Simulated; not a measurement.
# Be16O16, r2SCAN +U: a self-consistent calculation at fixed positions

Program: an electronic-structure code (development build), plane waves with its own PAW datasets. The cell is a crystal's, with a point defect. It was generated, and needn't be a real material.

## Input

Lengths are in Å, energies in eV and positions fractional. Keys for the starting density, mixing and convergence are left out.

```yaml
crystal:
  lattice:
    - [5.46442659, 0.0, 0.0]
    - [-2.73221329, 4.73233224, 0.0]
    - [0.0, 0.0, 8.82504894]
  atoms:
    - { symbol: Be, position: [0.166666667, 0.833333333, 0.0] }
    - { symbol: Be, position: [0.166666667, 0.833333333, 0.5] }
    - { symbol: Be, position: [0.188326448, 0.344163224, 0.00393125] }
    - { symbol: Be, position: [0.166666667, 0.333333333, 0.5] }
    - { symbol: Be, position: [0.655836776, 0.811673552, 0.00393125] }
    - { symbol: Be, position: [0.666666667, 0.833333333, 0.5] }
    - { symbol: Be, position: [0.655836776, 0.344163224, 0.00393125] }
    - { symbol: Be, position: [0.666666667, 0.333333333, 0.5] }
    - { symbol: Be, position: [0.333333333, 0.666666667, 0.25] }
    - { symbol: Be, position: [0.333333333, 0.666666667, 0.75] }
    - { symbol: Be, position: [0.333333333, 0.166666667, 0.25] }
    - { symbol: Be, position: [0.333333333, 0.166666667, 0.75] }
    - { symbol: Be, position: [0.833333333, 0.666666667, 0.25] }
    - { symbol: Be, position: [0.833333333, 0.666666667, 0.75] }
    - { symbol: Be, position: [0.833333333, 0.166666667, 0.25] }
    - { symbol: Be, position: [0.833333333, 0.166666667, 0.737737921] }
    - { symbol: O, position: [0.166666667, 0.833333333, 0.1895] }
    - { symbol: O, position: [0.166666667, 0.833333333, 0.6895] }
    - { symbol: O, position: [0.166666667, 0.333333333, 0.1895] }
    - { symbol: O, position: [0.166666667, 0.333333333, 0.6895] }
    - { symbol: O, position: [0.666666667, 0.833333333, 0.1895] }
    - { symbol: O, position: [0.666666667, 0.833333333, 0.6895] }
    - { symbol: O, position: [0.666666667, 0.333333333, 0.1895] }
    - { symbol: O, position: [0.666666667, 0.333333333, 0.6895] }
    - { symbol: O, position: [0.333333333, 0.666666667, 0.4395] }
    - { symbol: O, position: [0.333333333, 0.666666667, 0.9395] }
    - { symbol: O, position: [0.333333333, 0.166666667, 0.4395] }
    - { symbol: O, position: [0.333333333, 0.166666667, 0.9395] }
    - { symbol: O, position: [0.833333333, 0.666666667, 0.4395] }
    - { symbol: O, position: [0.833333333, 0.666666667, 0.9395] }
    - { symbol: O, position: [0.833333333, 0.166666667, 0.4395] }
    - { symbol: O, position: [0.833333333, 0.166666667, 0.9395], spin: 1.0 }
kpoints:
  mp_grid: { grid: [4, 4, 2], shift: [0.0, 0.0, 0.0] }
magnetization:
  spin_polarized: true
scf:
  occupations: { method: fermi_dirac, width: 0.0245 }
hamiltonian:
  pseudopotentials: { kind: paw }
  xc: r2scan
  hubbard:
    projectors: all-electron-ortho-atomic
    sites: [{ species: O, l: p, u_eff: 5.87 }]
basis:
  ecutwfc: 500
total_charge: 1
```

## Result

- Free energy: -10630.0420 eV per cell, -332.1888 eV per atom (its zero depends on the PAW datasets)
- Energy extrapolated to zero smearing: -10630.0420 eV per cell
- Valence electrons: 127
- k-points at the start of the run: 8
- Spin: collinear
- Total spin moment of the cell: about 1.0 μB

Electrons near each atom are the smooth valence density's integral over a sphere (radii in Å: Be 1.31, O 0.95). The spheres may overlap, only waves up to 11 Å⁻¹ are summed, and the values aren't ionic charges. The spin moments are the program's own, from other spheres that don't overlap.

| Atom | Electrons | Spin moment, μB |
|---|---|---|
| Be 1 | 4.10 | 0.00 |
| Be 2 | 4.11 | 0.00 |
| Be 3 | 4.14 | 0.00 |
| Be 4 | 4.11 | 0.00 |
| Be 5 | 4.14 | 0.00 |
| Be 6 | 4.11 | 0.00 |
| Be 7 | 4.14 | 0.00 |
| Be 8 | 4.11 | 0.00 |
| Be 9 | 4.11 | 0.00 |
| Be 10 | 4.11 | 0.00 |
| Be 11 | 4.11 | 0.00 |
| Be 12 | 4.11 | 0.00 |
| Be 13 | 4.11 | 0.00 |
| Be 14 | 4.11 | 0.00 |
| Be 15 | 4.10 | 0.00 |
| Be 16 | 4.02 | 0.01 |
| O 17 | 6.00 | 0.00 |
| O 18 | 5.99 | 0.00 |
| O 19 | 6.00 | 0.02 |
| O 20 | 6.00 | 0.02 |
| O 21 | 6.00 | 0.02 |
| O 22 | 6.00 | 0.02 |
| O 23 | 6.00 | 0.02 |
| O 24 | 6.00 | 0.02 |
| O 25 | 5.99 | 0.00 |
| O 26 | 6.01 | 0.00 |
| O 27 | 5.99 | 0.00 |
| O 28 | 6.01 | 0.00 |
| O 29 | 5.99 | 0.00 |
| O 30 | 6.01 | 0.00 |
| O 31 | 6.00 | 0.00 |
| O 32 | 5.61 | 0.68 |

Long-wave Fourier components of the smooth valence density, as its integral over the cell times exp(-iG·r), in electrons:

| h k l | d, Å | Re | Im |
|---|---|---|---|
| 0 0 1 | 8.825 | -0.38 | -0.23 |
| 0 1 0 | 4.732 | -0.37 | 0.47 |
| 1 -1 0 | 4.732 | 0.37 | -0.47 |
| 1 0 0 | 4.732 | -0.37 | -0.47 |
| 0 0 2 | 4.412 | -0.13 | -0.43 |
| 0 1 1 | 4.170 | -0.51 | 0.37 |
| 0 1 -1 | 4.170 | -0.26 | 0.48 |
| 1 0 1 | 4.170 | -0.26 | -0.48 |
| 1 0 -1 | 4.170 | -0.51 | -0.37 |
| 1 -1 1 | 4.170 | 0.51 | -0.37 |
| 1 -1 -1 | 4.170 | 0.26 | -0.48 |
| 0 1 2 | 3.227 | -0.47 | 0.05 |
| 0 1 -2 | 3.227 | 0.00 | 0.35 |
| 1 -1 2 | 3.227 | 0.47 | -0.05 |

This state isn't known to be the ground state.
